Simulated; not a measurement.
# Rb2Br6W, PBE: a self-consistent calculation at fixed positions

Program: an electronic-structure code (development build), plane waves with its own PAW datasets. The cell is strained, with displaced atoms. It was generated, and needn't be a real material.

## Input

Lengths are in Å, energies in eV and positions fractional. Keys for the starting density, mixing and convergence are left out.

```yaml
crystal:
  lattice:
    - [-0.017544, 5.393597, 5.389843]
    - [5.381069, -0.023344, 5.395644]
    - [5.386236, 5.404565, -0.028512]
  atoms:
    - { symbol: Rb, position: [0.257244, 0.239407, 0.234285] }
    - { symbol: Rb, position: [0.74135, 0.766532, 0.741548] }
    - { symbol: Br, position: [0.7321, 0.237824, 0.242472] }
    - { symbol: Br, position: [0.257538, 0.79823, 0.205248] }
    - { symbol: Br, position: [0.250698, 0.760738, 0.747209] }
    - { symbol: Br, position: [0.736682, 0.233736, 0.756457] }
    - { symbol: Br, position: [0.260711, 0.222692, 0.743901] }
    - { symbol: Br, position: [0.750335, 0.751881, 0.251418] }
    - { symbol: W, position: [0.999188, 0.024129, 0.002656] }
kpoints:
  mp_grid: { grid: [3, 3, 3], shift: [0.0, 0.5, 0.0] }
magnetization:
  spin_polarized: false
scf:
  occupations: { method: fermi_dirac }
  lower_state_search: "off"
hamiltonian:
  pseudopotentials: { kind: paw }
  xc: pbe
basis:
  ecutwfc: 420
```

## Result

- Free energy: -33627.3019 eV per cell, -3736.3669 eV per atom (its zero depends on the PAW datasets)
- Energy extrapolated to zero smearing: -33627.1432 eV per cell
- Valence electrons: 74
- k-points at the start of the run: 14
- Spin: not polarised

Electrons near each atom are the smooth valence density's integral over a sphere (radii in Å: Rb 1.40, Br 1.40, W 1.40). The spheres may overlap, only waves up to 11 Å⁻¹ are summed, and the values aren't ionic charges.

| Atom | Electrons |
|---|---|
| Rb 1 | 7.43 |
| Rb 2 | 7.43 |
| Br 3 | 6.12 |
| Br 4 | 6.12 |
| Br 5 | 6.04 |
| Br 6 | 6.04 |
| Br 7 | 6.11 |
| Br 8 | 6.03 |
| W 9 | 12.08 |

Long-wave Fourier components of the smooth valence density, as its integral over the cell times exp(-iG·r), in electrons:

| h k l | d, Å | Re | Im |
|---|---|---|---|
| 0 0 1 | 6.256 | 13.8 | 0.14 |
| 0 1 0 | 6.248 | 17.0 | -1.81 |
| 1 0 0 | 6.240 | 9.18 | 0.06 |
| 1 1 1 | 6.213 | 12.0 | -1.53 |
| 1 0 1 | 5.411 | 8.47 | -2.00 |
| 1 1 0 | 5.407 | 7.72 | -2.15 |
| 0 1 1 | 5.392 | 8.23 | -1.82 |
| 0 1 -1 | 3.837 | 12.1 | -1.33 |
| 1 0 -1 | 3.826 | 11.2 | -1.13 |
| 1 -1 0 | 3.824 | 11.3 | -0.61 |
| 1 1 2 | 3.815 | 11.4 | -1.87 |
| 2 1 1 | 3.812 | 11.2 | -0.28 |
| 1 2 1 | 3.810 | 10.9 | -4.71 |
| 1 1 -1 | 3.269 | 9.61 | -1.65 |

This state isn't known to be the ground state.
